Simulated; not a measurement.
# K2H2, PBE: a self-consistent calculation at fixed positions

Program: an electronic-structure code (development build), plane waves with its own PAW datasets. The cell is strained, with displaced atoms. It was generated, and needn't be a real material.

## Input

Lengths are in Å, energies in eV and positions fractional. Keys for the starting density, mixing and convergence are left out.

```yaml
crystal:
  lattice:
    - [-2.889172, 5.796291, 2.897876]
    - [2.888764, -0.009629, 2.916726]
    - [2.885469, 2.899461, -0.006334]
  atoms:
    - { symbol: K, position: [0.001247, 0.967, 0.986079] }
    - { symbol: K, position: [0.492817, 0.473234, 0.99782] }
    - { symbol: H, position: [0.272716, 0.801949, 0.481119] }
    - { symbol: H, position: [0.749877, 0.223077, 0.504662] }
kpoints:
  mp_grid: { grid: [3, 5, 5], shift: [0.0, 0.5, 0.0] }
magnetization:
  spin_polarized: false
scf:
  occupations: { method: fermi_dirac, width: 0.0707 }
  lower_state_search: "off"
hamiltonian:
  pseudopotentials: { kind: paw }
  xc: pbe
basis:
  ecutwfc: 420
```

## Result

- Free energy: -3108.0503 eV per cell, -777.0126 eV per atom (its zero depends on the PAW datasets)
- Energy extrapolated to zero smearing: -3108.0503 eV per cell
- Valence electrons: 20
- k-points at the start of the run: 38
- Spin: not polarised

Electrons near each atom are the smooth valence density's integral over a sphere (radii in Å: K 1.40, H 0.66). The spheres may overlap, only waves up to 11 Å⁻¹ are summed, and the values aren't ionic charges.

| Atom | Electrons |
|---|---|
| K 1 | 7.82 |
| K 2 | 7.83 |
| H 3 | 0.60 |
| H 4 | 0.59 |

Long-wave Fourier components of the smooth valence density, as its integral over the cell times exp(-iG·r), in electrons:

| h k l | d, Å | Re | Im |
|---|---|---|---|
| 1 0 0 | 6.688 | -0.17 | -0.39 |
| 0 1 0 | 3.518 | 0.43 | 0.20 |
| 1 0 1 | 3.503 | -0.02 | 0.12 |
| 0 1 1 | 3.485 | -0.49 | 0.63 |
| 1 -1 0 | 3.358 | 9.10 | -1.88 |
| 0 0 1 | 3.353 | 9.22 | 0.48 |
| 2 0 0 | 3.344 | 9.23 | 0.67 |
| 1 1 1 | 3.344 | 8.92 | 2.99 |
| 1 1 0 | 2.915 | 11.2 | 1.78 |
| 2 0 1 | 2.901 | 11.4 | 0.70 |
| 1 -1 -1 | 2.887 | 11.1 | -2.18 |
| 1 0 -1 | 2.663 | 0.17 | -0.58 |
| 2 -1 0 | 2.661 | -0.26 | -0.63 |
| 2 1 1 | 2.661 | 0.41 | -0.04 |

This state isn't known to be the ground state.
